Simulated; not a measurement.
# Si8Mn4, a composed functional: a self-consistent calculation at fixed positions

Program: an electronic-structure code (development build), plane waves with its own PAW datasets. The cell is a known structure type with other elements put in, at an estimated volume. It was generated, and needn't be a real material.

## Input

Lengths are in Å, energies in eV and positions fractional. Keys for the starting density, mixing and convergence are left out.

```yaml
crystal:
  lattice:
    - [8.851776, 0.0, 0.0]
    - [0.0, 4.835394, 0.0]
    - [0.0, 0.0, 4.623488]
  atoms:
    - { symbol: Si, position: [0.9926, 0.2697, 0.9324] }
    - { symbol: Si, position: [0.0074, 0.7303, 0.4324] }
    - { symbol: Si, position: [0.5074, 0.7697, 0.4324] }
    - { symbol: Si, position: [0.4926, 0.2303, 0.9324] }
    - { symbol: Si, position: [0.1186, 0.4458, 0.585] }
    - { symbol: Si, position: [0.8814, 0.5542, 0.085] }
    - { symbol: Si, position: [0.3814, 0.9458, 0.085] }
    - { symbol: Si, position: [0.6186, 0.0542, 0.585] }
    - { symbol: Mn, position: [0.1529, 0.1016, 0.2606] }
    - { symbol: Mn, position: [0.8471, 0.8984, 0.7606] }
    - { symbol: Mn, position: [0.3471, 0.6016, 0.7606] }
    - { symbol: Mn, position: [0.6529, 0.3984, 0.2606] }
kpoints:
  mp_grid: { grid: [2, 4, 4], shift: [0.0, 0.5, 0.5] }
magnetization:
  spin_polarized: false
scf:
  occupations: { method: fermi_dirac }
  lower_state_search: "off"
hamiltonian:
  pseudopotentials: { kind: paw }
  xc: { exchange: pbe, correlation: lyp }
basis:
  ecutwfc: 420
```

## Result

- Free energy: -20669.5307 eV per cell, -1722.4609 eV per atom (its zero depends on the PAW datasets)
- Energy extrapolated to zero smearing: -20669.2050 eV per cell
- Valence electrons: 92
- k-points at the start of the run: 8
- Spin: not polarised

Electrons near each atom are the smooth valence density's integral over a sphere (radii in Å: Si 1.40, Mn 1.40). The spheres may overlap, only waves up to 11 Å⁻¹ are summed, and the values aren't ionic charges.

| Atom | Electrons |
|---|---|
| Si 1 | 4.33 |
| Si 2 | 4.33 |
| Si 3 | 4.33 |
| Si 4 | 4.33 |
| Si 5 | 4.34 |
| Si 6 | 4.34 |
| Si 7 | 4.34 |
| Si 8 | 4.34 |
| Mn 9 | 14.80 |
| Mn 10 | 14.80 |
| Mn 11 | 14.80 |
| Mn 12 | 14.80 |

Long-wave Fourier components of the smooth valence density, as its integral over the cell times exp(-iG·r), in electrons:

| h k l | d, Å | Re | Im |
|---|---|---|---|
| 2 0 0 | 4.426 | -7.20 | 0.00 |
| 1 1 0 | 4.244 | 15.5 | 0.00 |
| 1 -1 0 | 4.244 | 15.5 | 0.00 |
| 0 1 1 | 3.342 | -23.0 | -1.95 |
| 0 1 -1 | 3.342 | 23.0 | -1.95 |
| 2 1 0 | 3.265 | -26.0 | 0.00 |
| 2 -1 0 | 3.265 | 26.0 | 0.00 |
| 2 0 1 | 3.197 | -38.2 | 7.87 |
| 2 0 -1 | 3.197 | 38.2 | 7.87 |
| 1 1 1 | 3.126 | -29.8 | -1.14 |
| 1 1 -1 | 3.126 | 29.8 | -1.14 |
| 1 -1 1 | 3.126 | -29.8 | -1.14 |
| 1 -1 -1 | 3.126 | 29.8 | -1.14 |
| 2 1 1 | 2.667 | 9.10 | -3.46 |

This state isn't known to be the ground state.
